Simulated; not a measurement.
# PbCr2, BLYP with spin-orbit coupling: a self-consistent calculation at fixed positions

Program: an electronic-structure code (development build), plane waves with its own PAW datasets. The cell is a known structure type with other elements put in, at an estimated volume. It was generated, and needn't be a real material.

## Input

Lengths are in Å, energies in eV and positions fractional. Keys for the starting density, mixing and convergence are left out.

```yaml
crystal:
  lattice:
    - [0.0, 3.27806, 3.27806]
    - [3.27806, 0.0, 3.27806]
    - [3.27806, 3.27806, 0.0]
  atoms:
    - { symbol: Pb, position: [0.0, 0.0, 0.0] }
    - { symbol: Cr, position: [0.25, 0.25, 0.25] }
    - { symbol: Cr, position: [0.75, 0.75, 0.75] }
kpoints:
  mp_grid: { grid: [5, 5, 5], shift: [0.0, 0.0, 0.0] }
magnetization:
  noncollinear: true
  spin_orbit: true
scf:
  occupations: { method: fermi_dirac }
hamiltonian:
  pseudopotentials: { kind: paw_fr }
  xc: blyp
basis:
  ecutwfc: 420
```

## Result

- Free energy: -18738.5592 eV per cell, -6246.1864 eV per atom (its zero depends on the PAW datasets)
- Energy extrapolated to zero smearing: -18738.3709 eV per cell
- Valence electrons: 42
- k-points at the start of the run: 10
- Spin: spinor wavefunctions, with every site's spin moment under 0.01 μB

Electrons near each atom are the smooth valence density's integral over a sphere (radii in Å: Pb 1.40, Cr 1.40). The spheres may overlap, only waves up to 11 Å⁻¹ are summed, and the values aren't ionic charges.

| Atom | Electrons |
|---|---|
| Pb 1 | 12.32 |
| Cr 2 | 12.93 |
| Cr 3 | 12.93 |

Long-wave Fourier components of the smooth valence density, as its integral over the cell times exp(-iG·r), in electrons:

| h k l | d, Å | Re | Im |
|---|---|---|---|
| 0 0 1 | 3.785 | 9.23 | 0.00 |
| 0 1 0 | 3.785 | 9.23 | 0.00 |
| 1 0 0 | 3.785 | 9.23 | 0.00 |
| 1 1 1 | 3.785 | 9.23 | 0.00 |
| 0 1 1 | 3.278 | -11.5 | 0.00 |
| 1 0 1 | 3.278 | -11.5 | 0.00 |
| 1 1 0 | 3.278 | -11.5 | 0.00 |
| 0 1 -1 | 2.318 | 20.7 | 0.00 |
| 1 0 -1 | 2.318 | 20.7 | 0.00 |
| 1 -1 0 | 2.318 | 20.7 | 0.00 |
| 1 2 1 | 2.318 | 20.7 | 0.00 |
| 2 1 1 | 2.318 | 20.7 | 0.00 |
| 1 1 2 | 2.318 | 20.7 | 0.00 |
| 0 2 1 | 1.977 | 4.05 | 0.00 |

A later search on this cell and these settings reached a state 773 meV per atom lower, so the state above isn't the ground state.
